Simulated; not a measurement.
# GaI4, r2SCAN: a self-consistent calculation at fixed positions

Program: an electronic-structure code (development build), plane waves with its own PAW datasets. The system is an isolated atom, molecule or cluster in a periodic box.

## Input

Lengths are in Å, energies in eV and positions fractional. Keys for the starting density, mixing and convergence are left out.

```yaml
crystal:
  lattice:
    - [14.047843, 0.0, 0.0]
    - [0.0, 14.047843, 0.0]
    - [0.0, 0.0, 14.047843]
  atoms:
    - { symbol: Ga, position: [0.5, 0.5, 0.5] }
    - { symbol: I, position: [0.385806695, 0.608197385, 0.577630045] }
    - { symbol: I, position: [0.450899307, 0.392457889, 0.370397029] }
    - { symbol: I, position: [0.590188094, 0.400758033, 0.633094815] }
    - { symbol: I, position: [0.651909745, 0.59739178, 0.444789182] }
kpoints:
  mp_grid: { grid: [1, 1, 1], shift: [0.0, 0.0, 0.0] }
magnetization:
  spin_polarized: false
scf:
  occupations: { method: fermi_dirac }
  lower_state_search: "off"
hamiltonian:
  pseudopotentials: { kind: paw }
  xc: r2scan
basis:
  ecutwfc: 500
```

## Result

- Free energy: -33903.5455 eV per cell, -6780.7091 eV per atom (its zero depends on the PAW datasets)
- Energy extrapolated to zero smearing: -33903.4036 eV per cell
- Valence electrons: 81
- k-points at the start of the run: 1
- Spin: not polarised

Electrons near each atom are the smooth valence density's integral over a sphere (radii in Å: Ga 1.40, I 1.40). The spheres may overlap, only waves up to 11 Å⁻¹ are summed, and the values aren't ionic charges.

| Atom | Electrons |
|---|---|
| Ga 1 | 12.08 |
| I 2 | 15.10 |
| I 3 | 15.10 |
| I 4 | 15.03 |
| I 5 | 15.03 |

Long-wave Fourier components of the smooth valence density, as its integral over the cell times exp(-iG·r), in electrons:

| h k l | d, Å | Re | Im |
|---|---|---|---|
| 0 0 1 | 14.048 | -65.2 | 2.37 |
| 0 1 0 | 14.048 | -65.4 | -0.10 |
| 1 0 0 | 14.048 | -64.4 | 6.49 |
| 0 1 1 | 9.933 | 51.2 | -6.33 |
| 0 1 -1 | 9.933 | 55.1 | -2.44 |
| 1 0 1 | 9.933 | 50.9 | -6.89 |
| 1 0 -1 | 9.933 | 52.0 | -3.98 |
| 1 1 0 | 9.933 | 53.4 | -1.19 |
| 1 -1 0 | 9.933 | 51.2 | -10.2 |
| 1 1 1 | 8.111 | -39.1 | 17.2 |
| 1 1 -1 | 8.111 | -45.6 | -7.88 |
| 1 -1 1 | 8.111 | -44.5 | -5.07 |
| 1 -1 -1 | 8.111 | -39.9 | 14.9 |
| 0 0 2 | 7.024 | 29.7 | -2.80 |

This state isn't known to be the ground state.
